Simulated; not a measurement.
# GeBaP2O8, a composed functional: a self-consistent calculation at fixed positions

Program: an electronic-structure code (development build), plane waves with its own PAW datasets. The cell is strained, with displaced atoms. It was generated, and needn't be a real material.

## Input

Lengths are in Å, energies in eV and positions fractional. Keys for the starting density, mixing and convergence are left out.

```yaml
crystal:
  lattice:
    - [3.922604, 2.510552, 0.00297]
    - [3.913411, -2.496121, 0.007678]
    - [0.644966, 0.008335, -7.612547]
  atoms:
    - { symbol: Ge, position: [0.970968, 0.006973, 0.999435] }
    - { symbol: Ba, position: [0.036587, 0.988827, 0.510143] }
    - { symbol: P, position: [0.351167, 0.357586, 0.825611] }
    - { symbol: P, position: [0.612978, 0.648269, 0.190972] }
    - { symbol: O, position: [0.232692, 0.199935, 0.948601] }
    - { symbol: O, position: [0.775694, 0.771676, 0.064267] }
    - { symbol: O, position: [0.255852, 0.38151, 0.611821] }
    - { symbol: O, position: [0.661683, 0.669644, 0.390044] }
    - { symbol: O, position: [0.725761, 0.236134, 0.804265] }
    - { symbol: O, position: [0.807542, 0.259118, 0.180837] }
    - { symbol: O, position: [0.279376, 0.803134, 0.143358] }
    - { symbol: O, position: [0.21692, 0.736425, 0.831949] }
kpoints:
  mp_grid: { grid: [4, 4, 3], shift: [0.0, 0.0, 0.5] }
magnetization:
  spin_polarized: false
scf:
  occupations: { method: fermi_dirac }
  lower_state_search: "off"
hamiltonian:
  pseudopotentials: { kind: paw }
  xc: { exchange: r2scan, correlation: pbe }
basis:
  ecutwfc: 500
```

## Result

- Free energy: -16340.3768 eV per cell, -1361.6981 eV per atom (its zero depends on the PAW datasets)
- Energy extrapolated to zero smearing: -16340.3768 eV per cell
- Valence electrons: 82
- k-points at the start of the run: 26
- Spin: not polarised

Electrons near each atom are the smooth valence density's integral over a sphere (radii in Å: Ge 1.40, Ba 1.40, P 1.39, O 0.95). The spheres may overlap, only waves up to 11 Å⁻¹ are summed, and the values aren't ionic charges.

| Atom | Electrons |
|---|---|
| Ge 1 | 15.61 |
| Ba 2 | 7.38 |
| P 3 | 9.45 |
| P 4 | 10.17 |
| O 5 | 6.23 |
| O 6 | 6.24 |
| O 7 | 5.78 |
| O 8 | 5.88 |
| O 9 | 5.94 |
| O 10 | 5.96 |
| O 11 | 6.17 |
| O 12 | 6.00 |

Long-wave Fourier components of the smooth valence density, as the integral over the cell of the density times exp(-iG·r), in electrons:

| h k l | d, Å | Re | Im |
|---|---|---|---|
| 0 0 1 | 7.613 | 20.5 | 0.73 |
| 1 0 0 | 4.221 | 12.3 | -0.71 |
| 0 1 0 | 4.208 | 10.5 | 1.01 |
| 1 1 0 | 3.905 | 18.3 | -2.54 |
| 0 0 2 | 3.807 | 10.8 | -2.19 |
| 1 0 1 | 3.767 | 21.0 | 2.73 |
| 0 1 1 | 3.752 | 23.6 | -1.33 |
| 1 0 -1 | 3.621 | -4.03 | -0.26 |
| 0 1 -1 | 3.617 | 1.28 | 1.37 |
| 1 1 1 | 3.598 | -4.27 | 1.93 |
| 1 1 -1 | 3.363 | 22.8 | -0.20 |
| 1 0 2 | 2.895 | 12.0 | -5.15 |
| 0 1 2 | 2.886 | 14.0 | 2.30 |
| 1 1 2 | 2.846 | -1.60 | 0.81 |

This state isn't known to be the ground state.
